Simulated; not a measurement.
# Co2C2O6, r2SCAN +U: a self-consistent calculation at fixed positions

Program: an electronic-structure code (development build), plane waves with its own PAW datasets. The cell matches entry 9007713 of the Crystallography Open Database, at 0.974 times its volume per atom.

## Input

Lengths are in Å, energies in eV and positions fractional. Keys for the starting density, mixing and convergence are left out.

```yaml
crystal:
  lattice:
    - [2.31078824, 1.33413843, 4.94463476]
    - [-2.31078824, 1.33413843, 4.94463476]
    - [0.0, -2.66826695, 4.94463476]
  atoms:
    - { symbol: Co, position: [0.0, 0.0, 0.0], spin: 3.0 }
    - { symbol: Co, position: [0.5, 0.5, 0.5], spin: -3.0 }
    - { symbol: C, position: [0.25, 0.25, 0.25], spin: 0.0 }
    - { symbol: C, position: [0.75, 0.75, 0.75], spin: 0.0 }
    - { symbol: O, position: [0.9734, 0.25, 0.5266], spin: 0.0 }
    - { symbol: O, position: [0.5266, 0.9734, 0.25], spin: 0.0 }
    - { symbol: O, position: [0.25, 0.5266, 0.9734], spin: 0.0 }
    - { symbol: O, position: [0.0266, 0.75, 0.4734], spin: 0.0 }
    - { symbol: O, position: [0.4734, 0.0266, 0.75], spin: 0.0 }
    - { symbol: O, position: [0.75, 0.4734, 0.0266], spin: 0.0 }
kpoints:
  mp_grid: { grid: [5, 5, 5], shift: [0.0, 0.0, 0.0] }
magnetization:
  spin_polarized: true
scf:
  occupations: { method: fermi_dirac, width: 0.0416 }
hamiltonian:
  pseudopotentials: { kind: paw }
  xc: r2scan
  hubbard:
    projectors: all-electron-ortho-atomic
    sites: [{ species: Co, l: d, u_eff: 2.58 }]
basis:
  ecutwfc: 500
```

## Result

- Free energy: -14175.4431 eV per cell, -1417.5443 eV per atom (its zero depends on the PAW datasets)
- Energy extrapolated to zero smearing: -14175.4431 eV per cell
- Valence electrons: 78
- k-points at the start of the run: 23
- Spin: collinear
- Total spin moment of the cell: about 0.0 μB

Electrons near each atom are the smooth valence density's integral over a sphere (radii in Å: Co 1.39, C 1.06, O 0.95). The spheres may overlap, only waves up to 11 Å⁻¹ are summed, and the values aren't ionic charges. The spin moments are the program's own, from other spheres that don't overlap.

| Atom | Electrons | Spin moment, μB |
|---|---|---|
| Co 1 | 16.33 | 2.63 |
| Co 2 | 16.33 | -2.63 |
| C 3 | 6.03 | 0.00 |
| C 4 | 6.03 | 0.00 |
| O 5 | 6.05 | 0.00 |
| O 6 | 6.05 | 0.00 |
| O 7 | 6.05 | 0.00 |
| O 8 | 6.05 | 0.00 |
| O 9 | 6.05 | 0.00 |
| O 10 | 6.05 | 0.00 |

Long-wave Fourier components of the smooth valence density, as its integral over the cell times exp(-iG·r), in electrons:

| h k l | d, Å | Re | Im |
|---|---|---|---|
| 0 1 1 | 3.522 | 15.5 | 0.00 |
| 1 0 1 | 3.522 | 15.5 | 0.00 |
| 1 1 0 | 3.522 | 15.5 | 0.00 |
| 1 1 2 | 2.720 | 32.7 | 0.00 |
| 1 2 1 | 2.720 | 32.7 | 0.00 |
| 2 1 1 | 2.720 | 32.7 | 0.00 |
| 2 2 2 | 2.472 | -3.98 | 0.00 |
| 1 -1 0 | 2.311 | 14.8 | 0.00 |
| 0 1 -1 | 2.311 | 14.8 | 0.00 |
| 1 0 -1 | 2.311 | 14.8 | 0.00 |
| 0 1 2 | 2.094 | -14.9 | 0.00 |
| 0 2 1 | 2.094 | 14.9 | 0.00 |
| 1 0 2 | 2.094 | 14.9 | 0.00 |
| 2 0 1 | 2.094 | -14.9 | 0.00 |

This state isn't known to be the ground state.
